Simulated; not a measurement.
# NdB2Ru3, PBE: a self-consistent calculation at fixed positions

Program: an electronic-structure code (development build), plane waves with its own PAW datasets. The cell matches entry 4331428 of the Crystallography Open Database, at 0.966 times its volume per atom.

## Input

Lengths are in Å, energies in eV and positions fractional. Keys for the starting density, mixing and convergence are left out.

```yaml
crystal:
  lattice:
    - [5.4745941, 0.0, 0.0]
    - [-2.73729705, 4.74113887, 0.0]
    - [0.0, 0.0, 2.97553779]
  symmetry: { detect: false, time_reversal: true }
  atoms:
    - { symbol: Nd, position: [0.0, 0.0, 0.0], spin: 3.0 }
    - { symbol: B, position: [0.3333, 0.6667, 0.0] }
    - { symbol: B, position: [0.6666, 0.3333, 0.0] }
    - { symbol: Ru, position: [0.5, 0.0, 0.5], spin: 2.0 }
    - { symbol: Ru, position: [0.5, 0.5, 0.5], spin: 2.0 }
    - { symbol: Ru, position: [0.0, 0.5, 0.5], spin: 2.0 }
kpoints:
  mp_grid: { grid: [4, 4, 6], shift: [0.0, 0.0, 0.0] }
magnetization:
  spin_polarized: true
scf:
  occupations: { method: fermi_dirac }
  lower_state_search: "off"
hamiltonian:
  pseudopotentials: { kind: paw }
  xc: pbe
basis:
  ecutwfc: 420
```

## Result

- Free energy: -25281.4214 eV per cell, -4213.5702 eV per atom (its zero depends on the PAW datasets)
- Energy extrapolated to zero smearing: -25281.3000 eV per cell
- Valence electrons: 68
- k-points at the start of the run: 52
- Spin: collinear
- Total spin moment of the cell: about 2.6 μB

Electrons near each atom are the smooth valence density's integral over a sphere (radii in Å: Nd 1.40, B 1.15, Ru 1.40). The spheres may overlap, only waves up to 11 Å⁻¹ are summed, and the values aren't ionic charges. The spin moments are the program's own, from other spheres that don't overlap.

| Atom | Electrons | Spin moment, μB |
|---|---|---|
| Nd 1 | 11.75 | 3.06 |
| B 2 | 3.25 | 0.01 |
| B 3 | 3.25 | 0.01 |
| Ru 4 | 15.59 | -0.18 |
| Ru 5 | 15.59 | -0.18 |
| Ru 6 | 15.59 | -0.18 |

Long-wave Fourier components of the smooth valence density, as its integral over the cell times exp(-iG·r), in electrons:

| h k l | d, Å | Re | Im |
|---|---|---|---|
| 0 1 0 | 4.741 | -5.09 | 0.00 |
| 1 0 0 | 4.741 | -5.09 | 0.00 |
| 1 -1 0 | 4.741 | -5.09 | 0.00 |
| 0 0 1 | 2.975 | -19.5 | 0.00 |
| 1 1 0 | 2.737 | -0.84 | 0.00 |
| 1 -2 0 | 2.737 | -0.84 | 0.00 |
| 2 -1 0 | 2.737 | -0.84 | 0.00 |
| 0 1 1 | 2.520 | 12.1 | 0.00 |
| 0 1 -1 | 2.520 | 12.1 | 0.00 |
| 1 0 1 | 2.520 | 12.1 | 0.00 |
| 1 0 -1 | 2.520 | 12.1 | 0.00 |
| 1 -1 1 | 2.520 | 12.1 | 0.00 |
| 1 -1 -1 | 2.520 | 12.1 | 0.00 |
| 0 2 0 | 2.371 | 25.9 | 0.00 |

This state isn't known to be the ground state. An open f shell has many self-consistent states, and a run often ends in a higher one.
